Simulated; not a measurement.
# Mn2P2Rb2, PBE: a self-consistent calculation at fixed positions

Program: an electronic-structure code (development build), plane waves with its own PAW datasets. The cell matches entry 1521903 of the Crystallography Open Database, at 1.004 times its volume per atom.

## Input

Lengths are in Å, energies in eV and positions fractional. Keys for the starting density, mixing and convergence are left out.

```yaml
crystal:
  lattice:
    - [4.27108, 0.0, 0.0]
    - [0.0, 4.27108, 0.0]
    - [0.0, 0.0, 7.964472]
  atoms:
    - { symbol: Mn, position: [0.0, 0.0, 0.0] }
    - { symbol: Mn, position: [0.5, 0.5, 0.0] }
    - { symbol: P, position: [0.0, 0.5, 0.1764] }
    - { symbol: P, position: [0.5, 0.0, 0.8236] }
    - { symbol: Rb, position: [0.0, 0.5, 0.6414] }
    - { symbol: Rb, position: [0.5, 0.0, 0.3586] }
kpoints:
  mp_grid: { grid: [4, 4, 3], shift: [0.5, 0.5, 0.0] }
magnetization:
  spin_polarized: false
scf:
  occupations: { method: fermi_dirac, width: 0.0122 }
  lower_state_search: "off"
hamiltonian:
  pseudopotentials: { kind: paw }
  xc: pbe
basis:
  ecutwfc: 420
```

## Result

- Free energy: -15843.2158 eV per cell, -2640.5360 eV per atom (its zero depends on the PAW datasets)
- Energy extrapolated to zero smearing: -15843.2136 eV per cell
- Valence electrons: 58
- k-points at the start of the run: 6
- Spin: not polarised

Electrons near each atom are the smooth valence density's integral over a sphere (radii in Å: Mn 1.40, P 1.39, Rb 1.40). The spheres may overlap, only waves up to 11 Å⁻¹ are summed, and the values aren't ionic charges.

| Atom | Electrons |
|---|---|
| Mn 1 | 14.24 |
| Mn 2 | 14.24 |
| P 3 | 4.44 |
| P 4 | 4.44 |
| Rb 5 | 7.50 |
| Rb 6 | 7.50 |

Long-wave Fourier components of the smooth valence density, as its integral over the cell times exp(-iG·r), in electrons:

| h k l | d, Å | Re | Im |
|---|---|---|---|
| 0 0 1 | 7.965 | 22.5 | 0.00 |
| 0 0 2 | 3.982 | 18.0 | 0.00 |
| 0 1 1 | 3.764 | 0.00 | -3.40 |
| 0 1 -1 | 3.764 | 0.00 | 3.40 |
| 1 0 1 | 3.764 | 0.00 | 3.40 |
| 1 0 -1 | 3.764 | 0.00 | -3.40 |
| 1 1 0 | 3.020 | 8.75 | 0.00 |
| 1 -1 0 | 3.020 | 8.75 | 0.00 |
| 0 1 2 | 2.913 | 0.00 | 10.4 |
| 0 1 -2 | 2.913 | 0.00 | -10.4 |
| 1 0 2 | 2.913 | 0.00 | -10.4 |
| 1 0 -2 | 2.913 | 0.00 | 10.4 |
| 1 1 1 | 2.824 | 23.6 | 0.00 |
| 1 1 -1 | 2.824 | 23.6 | 0.00 |

This state isn't known to be the ground state.
